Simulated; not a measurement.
# Pt3Sn4Zr4, r2SCAN: a self-consistent calculation at fixed positions

Program: an electronic-structure code (development build), plane waves with its own PAW datasets. The cell is a crystal's, with a point defect. It was generated, and needn't be a real material.

## Input

Lengths are in Å, energies in eV and positions fractional. Keys for the starting density, mixing and convergence are left out.

```yaml
crystal:
  lattice:
    - [7.294687, 0.028363, 0.027182]
    - [0.017472, 4.350627, 0.039624]
    - [0.028445, 0.067309, 7.420689]
  atoms:
    - { symbol: Pt, position: [0.29589, 0.213856, 0.364083] }
    - { symbol: Pt, position: [0.793586, 0.258633, 0.101945] }
    - { symbol: Pt, position: [0.702738, 0.734147, 0.627198] }
    - { symbol: Sn, position: [0.18888, 0.275806, 0.087667] }
    - { symbol: Sn, position: [0.330444, 0.681451, 0.596045] }
    - { symbol: Sn, position: [0.643733, 0.276403, 0.439278] }
    - { symbol: Sn, position: [0.833238, 0.793245, 0.959403] }
    - { symbol: Zr, position: [0.008214, 0.216802, 0.672412] }
    - { symbol: Zr, position: [0.486137, 0.742723, 0.130719] }
    - { symbol: Zr, position: [0.516186, 0.263572, 0.819307] }
    - { symbol: Zr, position: [0.986211, 0.713249, 0.316012] }
kpoints:
  mp_grid: { grid: [3, 4, 3], shift: [0.5, 0.5, 0.5] }
magnetization:
  spin_polarized: false
scf:
  occupations: { method: fermi_dirac, width: 0.0596 }
  lower_state_search: "off"
hamiltonian:
  pseudopotentials: { kind: paw }
  xc: r2scan
basis:
  ecutwfc: 500
```

## Result

- Free energy: -78548.4951 eV per cell, -7140.7723 eV per atom (its zero depends on the PAW datasets)
- Energy extrapolated to zero smearing: -78548.4351 eV per cell
- Valence electrons: 158
- k-points at the start of the run: 18
- Spin: not polarised

Electrons near each atom are the smooth valence density's integral over a sphere (radii in Å: Pt 1.40, Sn 1.40, Zr 1.40). The spheres may overlap, only waves up to 11 Å⁻¹ are summed, and the values aren't ionic charges.

| Atom | Electrons |
|---|---|
| Pt 1 | 17.43 |
| Pt 2 | 17.38 |
| Pt 3 | 17.25 |
| Sn 4 | 12.76 |
| Sn 5 | 12.41 |
| Sn 6 | 12.57 |
| Sn 7 | 12.80 |
| Zr 8 | 9.77 |
| Zr 9 | 9.92 |
| Zr 10 | 10.02 |
| Zr 11 | 9.87 |

Long-wave Fourier components of the smooth valence density, as its integral over the cell times exp(-iG·r), in electrons:

| h k l | d, Å | Re | Im |
|---|---|---|---|
| 0 0 1 | 7.420 | -5.77 | -9.93 |
| 1 0 0 | 7.294 | -7.90 | 14.4 |
| 1 0 1 | 5.221 | -0.65 | 5.71 |
| 1 0 -1 | 5.182 | 23.2 | 16.8 |
| 0 1 0 | 4.350 | -5.34 | -14.8 |
| 0 1 1 | 3.783 | -13.8 | -6.60 |
| 1 1 0 | 3.749 | -9.47 | 0.16 |
| 1 -1 0 | 3.723 | 17.1 | 1.95 |
| 0 1 -1 | 3.723 | 21.5 | -5.74 |
| 0 0 2 | 3.710 | 10.5 | -21.0 |
| 2 0 0 | 3.647 | -22.7 | 7.13 |
| 1 1 1 | 3.373 | -0.25 | 2.38 |
| 1 -1 -1 | 3.344 | 8.68 | 0.20 |
| 1 1 -1 | 3.320 | -3.51 | -3.19 |

This state isn't known to be the ground state.
